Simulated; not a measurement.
# Ce2H2Cl2, r2SCAN: a self-consistent calculation at fixed positions

Program: an electronic-structure code (development build), plane waves with its own PAW datasets. The cell is a known structure type with other elements put in, at an estimated volume. It was generated, and needn't be a real material.

## Input

Lengths are in Å, energies in eV and positions fractional. Keys for the starting density, mixing and convergence are left out.

```yaml
crystal:
  lattice:
    - [4.14786646, 0.0, 0.0]
    - [0.0, 4.14786646, 0.0]
    - [0.0, 0.0, 7.04226731]
  atoms:
    - { symbol: Ce, position: [0.0, 0.5, 0.199] }
    - { symbol: Ce, position: [0.5, 0.0, 0.801] }
    - { symbol: H, position: [0.0, 0.0, 0.0] }
    - { symbol: H, position: [0.5, 0.5, 0.0] }
    - { symbol: Cl, position: [0.0, 0.5, 0.66] }
    - { symbol: Cl, position: [0.5, 0.0, 0.34] }
kpoints:
  mp_grid: { grid: [4, 4, 3], shift: [0.0, 0.0, 0.5] }
magnetization:
  spin_polarized: true
scf:
  occupations: { method: cold, width: 0.0267 }
hamiltonian:
  pseudopotentials: { kind: paw }
  xc: r2scan
basis:
  ecutwfc: 500
```

## Result

- Free energy: -15387.0378 eV per cell, -2564.5063 eV per atom (its zero depends on the PAW datasets)
- Energy extrapolated to zero smearing: -15387.0385 eV per cell
- Valence electrons: 40
- k-points at the start of the run: 26 (the crystal's symmetry wasn't imposed)
- Spin: collinear
- Total spin moment of the cell: about 3.9 μB

Electrons near each atom are the smooth valence density's integral over a sphere (radii in Å: Ce 1.40, H 0.66, Cl 1.28). The spheres may overlap, only waves up to 11 Å⁻¹ are summed, and the values aren't ionic charges. The spin moments are the program's own, from other spheres that don't overlap.

| Atom | Electrons | Spin moment, μB |
|---|---|---|
| Ce 1 | 9.35 | 1.41 |
| Ce 2 | 9.35 | 1.41 |
| H 3 | 0.66 | 0.04 |
| H 4 | 0.66 | 0.04 |
| Cl 5 | 6.26 | 0.02 |
| Cl 6 | 6.26 | 0.02 |

Long-wave Fourier components of the smooth valence density, as the integral over the cell of the density times exp(-iG·r), in electrons:

| h k l | d, Å | Re | Im |
|---|---|---|---|
| 0 0 1 | 7.042 | 1.64 | 0.00 |
| 0 1 1 | 3.574 | 0.00 | 4.02 |
| 0 1 -1 | 3.574 | 0.00 | -4.02 |
| 1 0 1 | 3.574 | 0.00 | -4.02 |
| 1 0 -1 | 3.574 | 0.00 | 4.02 |
| 0 0 2 | 3.521 | -11.2 | 0.00 |
| 1 1 0 | 2.933 | -14.3 | 0.00 |
| 1 -1 0 | 2.933 | -14.3 | 0.00 |
| 1 1 1 | 2.708 | 2.22 | -0.04 |
| 1 1 -1 | 2.708 | 2.22 | 0.04 |
| 1 -1 1 | 2.708 | 2.22 | 0.04 |
| 1 -1 -1 | 2.708 | 2.22 | -0.04 |
| 0 1 2 | 2.684 | 0.00 | 10.0 |
| 0 1 -2 | 2.684 | 0.00 | -10.0 |

This state isn't known to be the ground state. An open f shell has many self-consistent states, and a run often ends in a higher one.
